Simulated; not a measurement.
# Ti4Os4, a composed functional: a self-consistent calculation at fixed positions

Program: an electronic-structure code (development build), plane waves with its own PAW datasets. The cell is strained, with displaced atoms. It was generated, and needn't be a real material.

## Input

Lengths are in Å, energies in eV and positions fractional. Keys for the starting density, mixing and convergence are left out.

```yaml
crystal:
  lattice:
    - [2.965287, -0.040487, -3.101761]
    - [0.051118, 6.214275, 0.132091]
    - [3.077955, 0.091604, 3.214429]
  atoms:
    - { symbol: Ti, position: [0.997692, 0.264495, 0.512823] }
    - { symbol: Ti, position: [0.009811, 0.739296, 0.53971] }
    - { symbol: Ti, position: [0.542615, 0.24825, 0.945867] }
    - { symbol: Ti, position: [0.519223, 0.741817, 0.02378] }
    - { symbol: Os, position: [0.034123, 0.000797, 0.015225] }
    - { symbol: Os, position: [0.01488, 0.497882, 0.98832] }
    - { symbol: Os, position: [0.516192, 0.032632, 0.47536] }
    - { symbol: Os, position: [0.511683, 0.471977, 0.500045] }
kpoints:
  mp_grid: { grid: [4, 3, 4], shift: [0.0, 0.5, 0.0] }
magnetization:
  spin_polarized: false
scf:
  occupations: { method: fermi_dirac }
  lower_state_search: "off"
hamiltonian:
  pseudopotentials: { kind: paw }
  xc:
    exchange: { pbe: { weight: 1.0, kappa: 0.78, mu: 0.141 } }
    correlation: pbe
basis:
  ecutwfc: 420
```

## Result

- Free energy: -54960.6950 eV per cell, -6870.0869 eV per atom (its zero depends on the PAW datasets)
- Energy extrapolated to zero smearing: -54960.6619 eV per cell
- Valence electrons: 112
- k-points at the start of the run: 26
- Spin: not polarised

Electrons near each atom are the smooth valence density's integral over a sphere (radii in Å: Ti 1.40, Os 1.40). The spheres may overlap, only waves up to 11 Å⁻¹ are summed, and the values aren't ionic charges.

| Atom | Electrons |
|---|---|
| Ti 1 | 11.58 |
| Ti 2 | 11.22 |
| Ti 3 | 11.61 |
| Ti 4 | 11.19 |
| Os 5 | 14.90 |
| Os 6 | 15.04 |
| Os 7 | 14.98 |
| Os 8 | 15.13 |

Long-wave Fourier components of the smooth valence density, as its integral over the cell times exp(-iG·r), in electrons:

| h k l | d, Å | Re | Im |
|---|---|---|---|
| 0 1 0 | 6.210 | -2.13 | -5.54 |
| 0 0 1 | 4.443 | -0.27 | 2.67 |
| 1 0 0 | 4.287 | 0.14 | 1.56 |
| 0 1 1 | 3.685 | 3.50 | 0.91 |
| 1 -1 0 | 3.557 | -3.27 | -4.60 |
| 0 1 -1 | 3.546 | -1.18 | 7.91 |
| 1 1 0 | 3.499 | 1.07 | 2.60 |
| 1 0 -1 | 3.154 | 8.86 | -3.89 |
| 0 2 0 | 3.105 | 6.44 | -0.95 |
| 1 0 1 | 3.020 | 7.38 | 1.00 |
| 1 -1 -1 | 2.861 | -3.15 | 3.57 |
| 1 1 -1 | 2.766 | 5.26 | -5.20 |
| 1 1 1 | 2.732 | -3.08 | -4.26 |
| 1 -1 1 | 2.699 | 4.74 | 1.02 |

This state isn't known to be the ground state.
